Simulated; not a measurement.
# Bi3IPbO4Re, a composed functional: a self-consistent calculation at fixed positions

Program: an electronic-structure code (development build), plane waves with its own PAW datasets. The cell is a stack of two films. It was generated, and needn't be a real material.

## Input

Lengths are in Å, energies in eV and positions fractional. Keys for the starting density, mixing and convergence are left out.

```yaml
crystal:
  lattice:
    - [3.762726, -0.047248, -0.007073]
    - [-0.047248, 3.734187, -0.047811]
    - [-0.02615, -0.176764, 13.966746]
  atoms:
    - { symbol: Bi, position: [0.332249, 0.782404, 0.607309] }
    - { symbol: Bi, position: [0.339408, 0.796832, 0.245184] }
    - { symbol: I, position: [0.839151, 0.299469, 0.428992] }
    - { symbol: Pb, position: [0.833655, 0.294215, 0.052266] }
    - { symbol: O, position: [0.839279, 0.806698, 0.692367] }
    - { symbol: O, position: [0.324933, 0.290973, 0.69559] }
    - { symbol: O, position: [0.858902, 0.784576, 0.167114] }
    - { symbol: O, position: [0.336719, 0.29207, 0.163274] }
    - { symbol: Re, position: [0.188882, 0.675019, 0.927601] }
    - { symbol: Bi, position: [0.683536, 0.181722, 0.805797] }
kpoints:
  mp_grid: { grid: [5, 5, 2], shift: [0.0, 0.0, 0.5] }
magnetization:
  spin_polarized: false
scf:
  occupations: { method: cold, width: 0.0859 }
  lower_state_search: "off"
hamiltonian:
  pseudopotentials: { kind: paw }
  xc:
    exchange: { pbe: { weight: 1.0, kappa: 0.523, mu: 0.2209 } }
    correlation: { pbe: { weight: 1.0, beta: 0.0522 } }
basis:
  ecutwfc: 420
```

## Result

- Free energy: -69726.5611 eV per cell, -6972.6561 eV per atom (its zero depends on the PAW datasets)
- Energy extrapolated to zero smearing: -69726.5578 eV per cell
- Valence electrons: 115
- k-points at the start of the run: 25
- Spin: not polarised

Electrons near each atom are the smooth valence density's integral over a sphere (radii in Å: Bi 1.40, I 1.40, Pb 1.40, O 0.95, Re 1.40). The spheres may overlap, only waves up to 11 Å⁻¹ are summed, and the values aren't ionic charges.

| Atom | Electrons |
|---|---|
| Bi 1 | 12.76 |
| Bi 2 | 12.87 |
| I 3 | 15.12 |
| Pb 4 | 11.99 |
| O 5 | 5.67 |
| O 6 | 5.69 |
| O 7 | 5.68 |
| O 8 | 5.66 |
| Re 9 | 13.32 |
| Bi 10 | 12.85 |

Long-wave Fourier components of the smooth valence density, as its integral over the cell times exp(-iG·r), in electrons:

| h k l | d, Å | Re | Im |
|---|---|---|---|
| 0 0 1 | 13.963 | 6.99 | 3.97 |
| 0 0 2 | 6.982 | -6.82 | -7.40 |
| 0 0 3 | 4.654 | -2.19 | -0.74 |
| 1 0 0 | 3.762 | 2.03 | 0.44 |
| 0 1 0 | 3.732 | -1.84 | -1.46 |
| 1 0 -1 | 3.636 | 4.34 | 2.95 |
| 0 1 -1 | 3.629 | -3.62 | -3.11 |
| 1 0 1 | 3.628 | 3.94 | -5.19 |
| 0 1 1 | 3.583 | -3.32 | 2.96 |
| 0 0 4 | 3.491 | -3.82 | 18.2 |
| 0 1 -2 | 3.327 | -22.3 | -4.10 |
| 1 0 -2 | 3.317 | 24.3 | 0.05 |
| 1 0 2 | 3.306 | 5.16 | 12.3 |
| 0 1 2 | 3.257 | -0.76 | -12.2 |

This state isn't known to be the ground state.
